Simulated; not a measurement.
# Sb15, PBE: a self-consistent calculation at fixed positions

Program: an electronic-structure code (development build), plane waves with its own PAW datasets. The cell is a slab in vacuum. It was generated, and needn't be a real material.

## Input

Lengths are in Å, energies in eV and positions fractional. Keys for the starting density, mixing and convergence are left out.

```yaml
crystal:
  lattice:
    - [3.331223, 0.0, 0.0]
    - [-0.899396, 3.161863, 0.0]
    - [0.0, 0.0, 51.272573]
  atoms:
    - { symbol: Sb, position: [0.754858, 0.765113, 0.02807] }
    - { symbol: Sb, position: [0.310953, 0.263179, 0.08195] }
    - { symbol: Sb, position: [0.837411, 0.808258, 0.138453] }
    - { symbol: Sb, position: [0.380121, 0.305519, 0.193524] }
    - { symbol: Sb, position: [0.934104, 0.830893, 0.248178] }
    - { symbol: Sb, position: [0.456993, 0.374342, 0.303724] }
    - { symbol: Sb, position: [0.021254, 0.866404, 0.360112] }
    - { symbol: Sb, position: [0.531247, 0.391493, 0.41463] }
    - { symbol: Sb, position: [0.073067, 0.912414, 0.47244] }
    - { symbol: Sb, position: [0.610683, 0.434573, 0.525781] }
    - { symbol: Sb, position: [0.16325, 0.943795, 0.580398] }
    - { symbol: Sb, position: [0.694519, 0.468568, 0.636354] }
    - { symbol: Sb, position: [0.21646, 0.991951, 0.692306] }
    - { symbol: Sb, position: [0.772004, 0.531368, 0.747068] }
    - { symbol: Sb, position: [0.269359, 0.99766, 0.801216] }
kpoints:
  mp_grid: { grid: [6, 6, 1], shift: [0.5, 0.5, 0.0] }
magnetization:
  spin_polarized: false
scf:
  occupations: { method: fermi_dirac }
  lower_state_search: "off"
hamiltonian:
  pseudopotentials: { kind: paw }
  xc: pbe
basis:
  ecutwfc: 420
```

## Result

- Free energy: -97262.6529 eV per cell, -6484.1769 eV per atom (its zero depends on the PAW datasets)
- Energy extrapolated to zero smearing: -97262.4647 eV per cell
- Valence electrons: 225
- k-points at the start of the run: 18
- Spin: not polarised

Electrons near each atom are the smooth valence density's integral over a sphere (radii in Å: Sb 1.40). The spheres may overlap, only waves up to 11 Å⁻¹ are summed, and the values aren't ionic charges.

| Atom | Electrons |
|---|---|
| Sb 1 | 12.87 |
| Sb 2 | 12.86 |
| Sb 3 | 12.88 |
| Sb 4 | 12.88 |
| Sb 5 | 12.88 |
| Sb 6 | 12.87 |
| Sb 7 | 12.87 |
| Sb 8 | 12.87 |
| Sb 9 | 12.88 |
| Sb 10 | 12.89 |
| Sb 11 | 12.88 |
| Sb 12 | 12.87 |
| Sb 13 | 12.88 |
| Sb 14 | 12.87 |
| Sb 15 | 12.86 |

Long-wave Fourier components of the smooth valence density, as its integral over the cell times exp(-iG·r), in electrons:

| h k l | d, Å | Re | Im |
|---|---|---|---|
| 0 0 1 | 51.273 | -37.8 | -22.2 |
| 0 0 2 | 25.636 | -18.3 | -34.1 |
| 0 0 3 | 17.091 | 0.48 | -29.4 |
| 0 0 4 | 12.818 | 11.7 | -16.5 |
| 0 0 5 | 10.255 | 7.37 | -2.82 |
| 0 0 6 | 8.545 | -1.35 | -2.11 |
| 0 0 7 | 7.325 | -8.55 | -4.59 |
| 0 0 8 | 6.409 | -4.03 | -12.3 |
| 0 0 9 | 5.697 | -1.06 | -12.5 |
| 0 0 10 | 5.127 | 6.67 | -6.18 |
| 0 0 11 | 4.661 | 1.81 | -2.21 |
| 0 0 12 | 4.273 | -2.54 | 2.65 |
| 0 0 13 | 3.944 | -6.28 | -7.04 |
| 0 0 14 | 3.662 | -1.74 | -11.5 |

This state isn't known to be the ground state.
